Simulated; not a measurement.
# Pu2O2Br2, a composed functional: a self-consistent calculation at fixed positions

Program: an electronic-structure code (development build), plane waves with its own PAW datasets. The cell matches entry 9009178 of the Crystallography Open Database, at 1.038 times its volume per atom.

## Input

Lengths are in Å, energies in eV and positions fractional. Keys for the starting density, mixing and convergence are left out.

```yaml
crystal:
  lattice:
    - [4.072442, 0.0, 0.0]
    - [0.0, 4.072442, 0.0]
    - [0.0, 0.0, 7.665952]
  atoms:
    - { symbol: Pu, position: [0.0, 0.5, 0.16], spin: 5.0 }
    - { symbol: Pu, position: [0.5, 0.0, 0.84], spin: 5.0 }
    - { symbol: O, position: [0.0, 0.0, 0.0] }
    - { symbol: O, position: [0.5, 0.5, 0.0] }
    - { symbol: Br, position: [0.0, 0.5, 0.64] }
    - { symbol: Br, position: [0.5, 0.0, 0.36] }
kpoints:
  mp_grid: { grid: [3, 3, 1], shift: [0, 0, 0] }
magnetization:
  spin_polarized: true
scf:
  occupations: { method: fermi_dirac }
hamiltonian:
  pseudopotentials: { kind: paw }
  xc: { exchange: pbe, correlation: pbe, exx: { coeff: 0.062 } }
basis:
  ecutwfc: 420
```

## Result

The hybrid ran on the mesh above. Its free energy and density were then corrected to a 5×5×3 mesh, by adding the change that a PBE run showed between the two meshes.

- Free energy: -36852.9056 eV per cell, -6142.1509 eV per atom (its zero depends on the PAW datasets)
- Valence electrons: 58
- Spin: collinear
- Total spin moment of the cell: about 10.0 μB

Electrons near each atom are the smooth valence density's integral over a sphere (radii in Å: Pu 1.40, O 0.95, Br 1.40). The spheres may overlap, only waves up to 11 Å⁻¹ are summed, and the values aren't ionic charges. The spin moments are the program's own, from other spheres that don't overlap.

| Atom | Electrons | Spin moment, μB |
|---|---|---|
| Pu 1 | 13.20 | 4.43 |
| Pu 2 | 13.20 | 4.43 |
| O 3 | 5.71 | -0.05 |
| O 4 | 5.71 | -0.05 |
| Br 5 | 6.11 | -0.01 |
| Br 6 | 6.11 | -0.01 |

Long-wave Fourier components of the smooth valence density, as the integral over the cell of the density times exp(-iG·r), in electrons:

| h k l | d, Å | Re | Im |
|---|---|---|---|
| 0 0 1 | 7.666 | 18.6 | 0.00 |
| 0 0 2 | 3.833 | 0.53 | 0.00 |
| 0 1 1 | 3.596 | -0.01 | 9.46 |
| 0 1 -1 | 3.596 | 0.01 | -9.46 |
| 1 0 1 | 3.596 | 0.00 | -9.50 |
| 1 0 -1 | 3.596 | 0.00 | 9.50 |
| 1 1 0 | 2.880 | -10.6 | -0.03 |
| 1 -1 0 | 2.880 | -10.6 | 0.03 |
| 0 1 2 | 2.791 | -0.03 | 17.2 |
| 0 1 -2 | 2.791 | 0.03 | -17.2 |
| 1 0 2 | 2.791 | 0.00 | -17.2 |
| 1 0 -2 | 2.791 | 0.00 | 17.2 |
| 1 1 1 | 2.696 | 4.40 | -0.02 |
| 1 1 -1 | 2.696 | 4.40 | -0.02 |

This state isn't known to be the ground state. The atoms' spin moments are those before the correction to the finer mesh. An open f shell has many self-consistent states, and a run often ends in a higher one.
